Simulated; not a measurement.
# Cd2P2C6, r2SCAN: a self-consistent calculation at fixed positions

Program: an electronic-structure code (development build), plane waves with its own PAW datasets. The cell is a known structure type with other elements put in, at an estimated volume. It was generated, and needn't be a real material.

## Input

Lengths are in Å, energies in eV and positions fractional. Keys for the starting density, mixing and convergence are left out.

```yaml
crystal:
  lattice:
    - [2.659147, 4.605777, 0.0]
    - [-2.659147, 4.605777, 0.0]
    - [-2.659147, 1.535256, 5.551286]
  atoms:
    - { symbol: Cd, position: [0.3291, 0.3418, 0.9873] }
    - { symbol: Cd, position: [0.67128, 0.65744, 0.01394] }
    - { symbol: P, position: [0.0567, 0.8866, 0.17] }
    - { symbol: P, position: [0.9424, 0.1152, 0.8271] }
    - { symbol: C, position: [0.7651, 0.1362, 0.2603] }
    - { symbol: C, position: [0.0987, 0.5048, 0.2603] }
    - { symbol: C, position: [0.3965, 0.8384, 0.2603] }
    - { symbol: C, position: [0.2303, 0.8648, 0.7413] }
    - { symbol: C, position: [0.9049, 0.489, 0.7413] }
    - { symbol: C, position: [0.6061, 0.1636, 0.7413] }
kpoints:
  mp_grid: { grid: [4, 5, 3], shift: [0.0, 0.0, 0.5] }
magnetization:
  spin_polarized: false
scf:
  occupations: { method: fermi_dirac, width: 0.0103 }
  lower_state_search: "off"
hamiltonian:
  pseudopotentials: { kind: paw }
  xc: r2scan
basis:
  ecutwfc: 500
```

## Result

- Free energy: -19539.2222 eV per cell, -1953.9222 eV per atom (its zero depends on the PAW datasets)
- Energy extrapolated to zero smearing: -19539.2210 eV per cell
- Valence electrons: 74
- k-points at the start of the run: 31
- Spin: not polarised

Electrons near each atom are the smooth valence density's integral over a sphere (radii in Å: Cd 1.40, P 1.39, C 1.06). The spheres may overlap, only waves up to 11 Å⁻¹ are summed, and the values aren't ionic charges.

| Atom | Electrons |
|---|---|
| Cd 1 | 19.01 |
| Cd 2 | 18.99 |
| P 3 | 6.46 |
| P 4 | 6.61 |
| C 5 | 3.56 |
| C 6 | 3.56 |
| C 7 | 3.55 |
| C 8 | 3.59 |
| C 9 | 3.59 |
| C 10 | 3.59 |

Long-wave Fourier components of the smooth valence density, as its integral over the cell times exp(-iG·r), in electrons:

| h k l | d, Å | Re | Im |
|---|---|---|---|
| 0 0 1 | 5.551 | 36.8 | -0.08 |
| 1 1 0 | 4.439 | -9.09 | -0.03 |
| 0 1 1 | 4.439 | -9.08 | 0.04 |
| 1 0 0 | 4.439 | -9.09 | 0.03 |
| 0 1 0 | 4.030 | -12.0 | -0.21 |
| 1 0 -1 | 4.030 | -12.0 | -0.22 |
| 1 1 1 | 4.030 | -12.0 | 0.22 |
| 1 1 -1 | 3.089 | -11.2 | -0.20 |
| 0 1 2 | 3.089 | -11.1 | 0.20 |
| 1 0 1 | 3.089 | -11.1 | 0.20 |
| 0 0 2 | 2.776 | 11.2 | -0.10 |
| 0 1 -1 | 2.699 | -16.4 | -0.09 |
| 1 0 -2 | 2.699 | -16.4 | -0.09 |
| 1 1 2 | 2.699 | -16.3 | 0.10 |

This state isn't known to be the ground state.
